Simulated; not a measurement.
# Bi2IO4Lu, PBE +U: a self-consistent calculation at fixed positions

Program: an electronic-structure code (development build), plane waves with its own PAW datasets. The cell is strained, with displaced atoms. It was generated, and needn't be a real material.

## Input

Lengths are in Å, energies in eV and positions fractional. Keys for the starting density, mixing and convergence are left out.

```yaml
crystal:
  lattice:
    - [3.968842, -0.030718, 0.069054]
    - [-0.030718, 3.836395, -0.041086]
    - [0.17024, -0.101291, 9.475604]
  atoms:
    - { symbol: Bi, position: [0.482717, 0.494433, 0.756531] }
    - { symbol: Bi, position: [0.481865, 0.444855, 0.249804] }
    - { symbol: I, position: [0.048661, 0.976256, 0.496054] }
    - { symbol: O, position: [0.502447, 0.050609, 0.83568] }
    - { symbol: O, position: [0.005397, 0.42362, 0.851106] }
    - { symbol: O, position: [0.465859, 0.957388, 0.154869] }
    - { symbol: O, position: [0.973813, 0.570459, 0.120199] }
    - { symbol: Lu, position: [0.985659, 0.969596, 0.998528] }
kpoints:
  mp_grid: { grid: [5, 5, 2], shift: [0.0, 0.5, 0.5] }
magnetization:
  spin_polarized: false
scf:
  occupations: { method: fermi_dirac }
  lower_state_search: "off"
hamiltonian:
  pseudopotentials: { kind: paw }
  xc: pbe
  hubbard:
    projectors: all-electron-ortho-atomic
    sites:
      - { species: I, l: p, u_eff: 2.66 }
      - { species: O, l: p, u_eff: 6.52 }
basis:
  ecutwfc: 420
```

## Result

- Free energy: -49299.2255 eV per cell, -6162.4032 eV per atom (its zero depends on the PAW datasets)
- Energy extrapolated to zero smearing: -49299.2255 eV per cell
- Valence electrons: 96
- k-points at the start of the run: 25
- Spin: not polarised

Electrons near each atom are the smooth valence density's integral over a sphere (radii in Å: Bi 1.40, I 1.40, O 0.95, Lu 1.40). The spheres may overlap, only waves up to 11 Å⁻¹ are summed, and the values aren't ionic charges.

| Atom | Electrons |
|---|---|
| Bi 1 | 13.10 |
| Bi 2 | 12.70 |
| I 3 | 15.18 |
| O 4 | 5.92 |
| O 5 | 5.84 |
| O 6 | 5.84 |
| O 7 | 5.84 |
| Lu 8 | 23.01 |

Eigenvalues of the Hubbard occupation matrices (for one spin):

- I 3 5p: 0.90 0.93 0.93
- O 4 2p: 0.79 0.89 0.91
- O 5 2p: 0.80 0.88 0.89
- O 6 2p: 0.79 0.88 0.90
- O 7 2p: 0.82 0.85 0.89

Long-wave Fourier components of the smooth valence density, as its integral over the cell times exp(-iG·r), in electrons:

| h k l | d, Å | Re | Im |
|---|---|---|---|
| 0 0 1 | 9.470 | 22.3 | 0.75 |
| 0 0 2 | 4.735 | 6.46 | 1.41 |
| 1 0 0 | 3.967 | 11.9 | -4.51 |
| 0 1 0 | 3.835 | 12.9 | 1.52 |
| 1 0 1 | 3.705 | 8.22 | 5.48 |
| 1 0 -1 | 3.614 | 9.10 | 4.88 |
| 0 1 -1 | 3.581 | 2.76 | 2.98 |
| 0 1 1 | 3.529 | 8.91 | 0.85 |
| 0 0 3 | 3.156 | -10.8 | -3.24 |
| 1 0 2 | 3.095 | 46.4 | 0.86 |
| 0 1 -2 | 3.011 | 33.0 | 8.35 |
| 1 0 -2 | 2.989 | 44.9 | 0.41 |
| 0 1 2 | 2.950 | 45.1 | 8.68 |
| 1 -1 0 | 2.778 | 23.0 | -8.33 |

This state isn't known to be the ground state.
